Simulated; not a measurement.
# FeGe, PBEsol +U with spin-orbit coupling: a self-consistent calculation at fixed positions

Program: an electronic-structure code (development build), plane waves with its own PAW datasets. The cell is a known structure type with other elements put in, at an estimated volume. It was generated, and needn't be a real material.

## Input

Lengths are in Å, energies in eV and positions fractional. Keys for the starting density, mixing and convergence are left out.

```yaml
crystal:
  lattice:
    - [0.0, 2.482599, 2.482599]
    - [2.482599, 0.0, 2.482599]
    - [2.482599, 2.482599, 0.0]
  atoms:
    - { symbol: Fe, position: [0.0, 0.0, 0.0] }
    - { symbol: Ge, position: [0.5, 0.5, 0.5] }
kpoints:
  mp_grid: { grid: [6, 6, 6], shift: [0.0, 0.0, 0.0] }
magnetization:
  noncollinear: true
  spin_orbit: true
scf:
  occupations: { method: fermi_dirac }
hamiltonian:
  pseudopotentials: { kind: paw_fr }
  xc: pbesol
  hubbard:
    projectors: all-electron-ortho-atomic
    sites: [{ species: Fe, l: d, u: 4.27, j: 0.3 }]
    double_counting: amf
basis:
  ecutwfc: 420
```

## Result

- Free energy: -8702.4202 eV per cell, -4351.2101 eV per atom (its zero depends on the PAW datasets)
- Energy extrapolated to zero smearing: -8702.4013 eV per cell
- Valence electrons: 30
- k-points at the start of the run: 16
- Spin: spinor wavefunctions, with every site's spin moment under 0.01 μB

Electrons near each atom are the smooth valence density's integral over a sphere (radii in Å: Fe 1.40, Ge 1.40). The spheres may overlap, only waves up to 11 Å⁻¹ are summed, and the values aren't ionic charges.

| Atom | Electrons |
|---|---|
| Fe 1 | 15.65 |
| Ge 2 | 13.18 |

Eigenvalues of the Hubbard occupation matrices (spin and orbital together):

- Fe 1 3d: 0.14 0.14 0.69 0.69 0.69 0.69 0.96 0.96 0.96 0.96

Long-wave Fourier components of the smooth valence density, as its integral over the cell times exp(-iG·r), in electrons:

| h k l | d, Å | Re | Im |
|---|---|---|---|
| 0 0 1 | 2.867 | 1.71 | 0.00 |
| 0 1 0 | 2.867 | 1.71 | 0.00 |
| 1 0 0 | 2.867 | 1.71 | 0.00 |
| 1 1 1 | 2.867 | 1.71 | 0.00 |
| 0 1 1 | 2.483 | 18.6 | 0.00 |
| 1 0 1 | 2.483 | 18.6 | 0.00 |
| 1 1 0 | 2.483 | 18.6 | 0.00 |
| 0 1 -1 | 1.756 | 13.8 | 0.00 |
| 1 0 -1 | 1.756 | 13.8 | 0.00 |
| 1 1 2 | 1.756 | 13.8 | 0.00 |
| 1 2 1 | 1.756 | 13.8 | 0.00 |
| 1 -1 0 | 1.756 | 13.8 | 0.00 |
| 2 1 1 | 1.756 | 13.8 | 0.00 |
| 0 1 2 | 1.497 | 0.35 | 0.00 |

A later search on this cell and these settings reached a state 360 meV per atom lower, so the state above isn't the ground state.
